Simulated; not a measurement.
# Li2Mn2V2O8, RPBE: a self-consistent calculation at fixed positions

Program: an electronic-structure code (development build), plane waves with its own PAW datasets. The cell is strained, with displaced atoms. It was generated, and needn't be a real material.

## Input

Lengths are in Å, energies in eV and positions fractional. Keys for the starting density, mixing and convergence are left out.

```yaml
crystal:
  lattice:
    - [2.807517, 4.50442, 0.046045]
    - [2.988518, -4.623765, -0.029598]
    - [-0.018155, -0.055058, -6.53838]
  atoms:
    - { symbol: Li, position: [0.634336, 0.313371, 0.759743] }
    - { symbol: Li, position: [0.337888, 0.656049, 0.235563] }
    - { symbol: Mn, position: [0.958722, 0.980681, 0.010412] }
    - { symbol: Mn, position: [0.995197, 0.985284, 0.502599] }
    - { symbol: V, position: [0.363762, 0.646824, 0.752016] }
    - { symbol: V, position: [0.661611, 0.370713, 0.240214] }
    - { symbol: O, position: [0.722722, 0.757293, 0.765192] }
    - { symbol: O, position: [0.27814, 0.244235, 0.240589] }
    - { symbol: O, position: [0.756326, 0.728827, 0.257063] }
    - { symbol: O, position: [0.250898, 0.294477, 0.757692] }
    - { symbol: O, position: [0.252723, 0.75306, 0.970413] }
    - { symbol: O, position: [0.753998, 0.23854, 0.467014] }
    - { symbol: O, position: [0.742139, 0.268009, 0.025039] }
    - { symbol: O, position: [0.242737, 0.770922, 0.532968] }
kpoints:
  mp_grid: { grid: [4, 4, 3], shift: [0.5, 0.5, 0.5] }
magnetization:
  spin_polarized: false
scf:
  occupations: { method: cold, width: 0.2404 }
  lower_state_search: "off"
hamiltonian:
  pseudopotentials: { kind: paw }
  xc: rpbe
basis:
  ecutwfc: 420
```

## Result

- Free energy: -18608.8895 eV per cell, -1329.2064 eV per atom (its zero depends on the PAW datasets)
- Energy extrapolated to zero smearing: -18608.8902 eV per cell
- Valence electrons: 110
- k-points at the start of the run: 24
- Spin: not polarised

Electrons near each atom are the smooth valence density's integral over a sphere (radii in Å: Li 1.40, Mn 1.40, V 1.40, O 0.95). The spheres may overlap, only waves up to 11 Å⁻¹ are summed, and the values aren't ionic charges.

| Atom | Electrons |
|---|---|
| Li 1 | 3.27 |
| Li 2 | 3.14 |
| Mn 3 | 14.05 |
| Mn 4 | 14.02 |
| V 5 | 14.14 |
| V 6 | 14.09 |
| O 7 | 5.71 |
| O 8 | 5.62 |
| O 9 | 5.68 |
| O 10 | 5.67 |
| O 11 | 5.66 |
| O 12 | 5.62 |
| O 13 | 5.75 |
| O 14 | 5.63 |

Long-wave Fourier components of the smooth valence density, as its integral over the cell times exp(-iG·r), in electrons:

| h k l | d, Å | Re | Im |
|---|---|---|---|
| 0 0 1 | 6.538 | 2.16 | -0.50 |
| 0 1 0 | 4.982 | 8.33 | 3.39 |
| 1 0 0 | 4.803 | 8.04 | 4.26 |
| 1 -1 0 | 4.561 | 17.6 | 0.30 |
| 0 1 1 | 3.970 | -17.2 | -0.15 |
| 0 1 -1 | 3.955 | 12.7 | -0.19 |
| 1 0 -1 | 3.897 | -18.0 | 4.89 |
| 1 0 1 | 3.845 | 14.2 | 0.47 |
| 1 -1 -1 | 3.771 | 18.9 | 2.10 |
| 1 -1 1 | 3.711 | -18.1 | 1.20 |
| 0 0 2 | 3.269 | -0.58 | -1.22 |
| 1 1 0 | 2.896 | 38.9 | 3.88 |
| 1 -2 0 | 2.738 | 34.3 | -1.71 |
| 0 1 2 | 2.738 | 31.7 | 0.47 |

This state isn't known to be the ground state.
